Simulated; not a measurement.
# Fe2Br6Cs2, r2SCAN: a self-consistent calculation at fixed positions

Program: an electronic-structure code (development build), plane waves with its own PAW datasets. The cell is a known structure type with other elements put in, at an estimated volume. It was generated, and needn't be a real material.

## Input

Lengths are in Å, energies in eV and positions fractional. Keys for the starting density, mixing and convergence are left out.

```yaml
crystal:
  lattice:
    - [3.788489, 6.561854, 0.0]
    - [-3.788489, 6.561854, 0.0]
    - [0.0, 0.0, 6.483896]
  atoms:
    - { symbol: Fe, position: [0.0, 0.0, 0.0] }
    - { symbol: Fe, position: [0.0, 0.0, 0.5] }
    - { symbol: Br, position: [0.153, 0.153, 0.25] }
    - { symbol: Br, position: [0.847, 0.306, 0.75] }
    - { symbol: Br, position: [0.694, 0.153, 0.25] }
    - { symbol: Br, position: [0.847, 0.847, 0.75] }
    - { symbol: Br, position: [0.153, 0.694, 0.25] }
    - { symbol: Br, position: [0.306, 0.847, 0.75] }
    - { symbol: Cs, position: [0.3333, 0.3334, 0.75] }
    - { symbol: Cs, position: [0.6666, 0.6667, 0.25] }
kpoints:
  mp_grid: { grid: [3, 3, 3], shift: [0.0, 0.0, 0.0] }
magnetization:
  spin_polarized: false
scf:
  occupations: { method: cold, width: 0.1865 }
  lower_state_search: "off"
hamiltonian:
  pseudopotentials: { kind: paw }
  xc: r2scan
basis:
  ecutwfc: 500
```

## Result

- Free energy: -37110.6577 eV per cell, -3711.0658 eV per atom (its zero depends on the PAW datasets)
- Energy extrapolated to zero smearing: -37110.6577 eV per cell
- Valence electrons: 92
- k-points at the start of the run: 8
- Spin: not polarised

Electrons near each atom are the smooth valence density's integral over a sphere (radii in Å: Fe 1.40, Br 1.40, Cs 1.40). The spheres may overlap, only waves up to 11 Å⁻¹ are summed, and the values aren't ionic charges.

| Atom | Electrons |
|---|---|
| Fe 1 | 15.29 |
| Fe 2 | 15.29 |
| Br 3 | 6.12 |
| Br 4 | 6.12 |
| Br 5 | 6.12 |
| Br 6 | 6.12 |
| Br 7 | 6.12 |
| Br 8 | 6.12 |
| Cs 9 | 6.67 |
| Cs 10 | 6.67 |

Long-wave Fourier components of the smooth valence density, as its integral over the cell times exp(-iG·r), in electrons:

| h k l | d, Å | Re | Im |
|---|---|---|---|
| 0 1 0 | 6.562 | 31.9 | 0.00 |
| 1 0 0 | 6.562 | 31.9 | 0.00 |
| 1 1 0 | 6.562 | 31.9 | 0.00 |
| 0 1 1 | 4.612 | 2.50 | 0.00 |
| 0 1 -1 | 4.612 | -2.50 | 0.00 |
| 1 0 1 | 4.612 | 2.50 | 0.00 |
| 1 0 -1 | 4.612 | -2.50 | 0.00 |
| 1 1 1 | 4.612 | -2.50 | 0.00 |
| 1 1 -1 | 4.612 | 2.50 | 0.00 |
| 1 -1 0 | 3.788 | 26.3 | 0.01 |
| 1 2 0 | 3.788 | 26.3 | 0.00 |
| 2 1 0 | 3.788 | 26.3 | 0.00 |
| 0 2 0 | 3.281 | 10.6 | 0.00 |
| 2 0 0 | 3.281 | 10.6 | 0.00 |

This state isn't known to be the ground state.
